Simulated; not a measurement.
# F6CrHg, BLYP with spin-orbit coupling: a self-consistent calculation at fixed positions

Program: an electronic-structure code (development build), plane waves with its own PAW datasets. The cell matches entry 1525284 of the Crystallography Open Database, at 1.031 times its volume per atom.

## Input

Lengths are in Å, energies in eV and positions fractional. Keys for the starting density, mixing and convergence are left out.

```yaml
crystal:
  lattice:
    - [5.181163, 0.0, 0.0]
    - [-2.590581, 4.48702, 0.0]
    - [0.0, -2.991343, 4.804296]
  atoms:
    - { symbol: F, position: [0.2385, 0.857, 0.7855] }
    - { symbol: F, position: [0.9285, 0.167, 0.7855] }
    - { symbol: F, position: [0.6185, 0.547, 0.7855] }
    - { symbol: F, position: [0.7615, 0.143, 0.2145] }
    - { symbol: F, position: [0.0715, 0.833, 0.2145] }
    - { symbol: F, position: [0.3815, 0.453, 0.2145] }
    - { symbol: Cr, position: [0.0, 0.0, 0.0], spin: 3, spin_axis: [0.0, -0.52856, 0.8489] }
    - { symbol: Hg, position: [0.5, 0.0, 0.5] }
kpoints:
  mp_grid: { grid: [4, 5, 4], shift: [0.0, 0.0, 0.0] }
magnetization:
  noncollinear: true
  spin_orbit: true
scf:
  occupations: { method: fermi_dirac }
hamiltonian:
  pseudopotentials: { kind: paw_fr }
  xc: blyp
basis:
  ecutwfc: 420
```

## Result

- Free energy: -22131.6214 eV per cell, -2766.4527 eV per atom (its zero depends on the PAW datasets)
- Energy extrapolated to zero smearing: -22131.5401 eV per cell
- Valence electrons: 76
- k-points at the start of the run: 42
- Spin: spinor wavefunctions
- Total spin moment of the cell: about (0.0, -1.1, 1.7) μB

Electrons near each atom are the smooth valence density's integral over a sphere (radii in Å: F 0.96, Cr 1.40, Hg 1.40). The spheres may overlap, only waves up to 11 Å⁻¹ are summed, and the values aren't ionic charges. The spin moments are the program's own, under a smooth weight round each atom that overlaps its neighbours', so an atom can show some of a neighbour's spin and they needn't add up to the total.

| Atom | Electrons | Spin moment (x, y, z), μB |
|---|---|---|
| F 1 | 6.67 | 0.00, -0.06, 0.09 |
| F 2 | 6.67 | 0.00, -0.06, 0.09 |
| F 3 | 6.67 | 0.00, -0.06, 0.09 |
| F 4 | 6.67 | 0.00, -0.06, 0.09 |
| F 5 | 6.67 | 0.00, -0.06, 0.09 |
| F 6 | 6.67 | 0.00, -0.06, 0.09 |
| Cr 7 | 14.17 | 0.00, -0.98, 1.57 |
| Hg 8 | 18.36 | 0.00, 0.01, -0.02 |

Long-wave Fourier components of the smooth valence density, as its integral over the cell times exp(-iG·r), in electrons:

| h k l | d, Å | Re | Im |
|---|---|---|---|
| 0 0 1 | 4.804 | 3.71 | 0.00 |
| 1 0 0 | 4.284 | -1.58 | 0.00 |
| 1 -1 0 | 4.284 | -1.58 | 0.00 |
| 0 1 -1 | 4.284 | -1.58 | 0.00 |
| 0 1 0 | 3.809 | 26.8 | 0.00 |
| 1 0 -1 | 3.809 | 26.8 | 0.00 |
| 1 -1 1 | 3.809 | 26.8 | 0.00 |
| 1 0 1 | 2.809 | 19.9 | 0.00 |
| 1 -1 -1 | 2.809 | 19.9 | 0.00 |
| 0 1 -2 | 2.809 | 19.9 | 0.00 |
| 1 1 -1 | 2.591 | 4.60 | 0.00 |
| 1 -2 1 | 2.591 | 4.60 | 0.00 |
| 2 -1 0 | 2.591 | 4.60 | 0.00 |
| 0 1 1 | 2.425 | -3.97 | 0.00 |

This state isn't known to be the ground state.
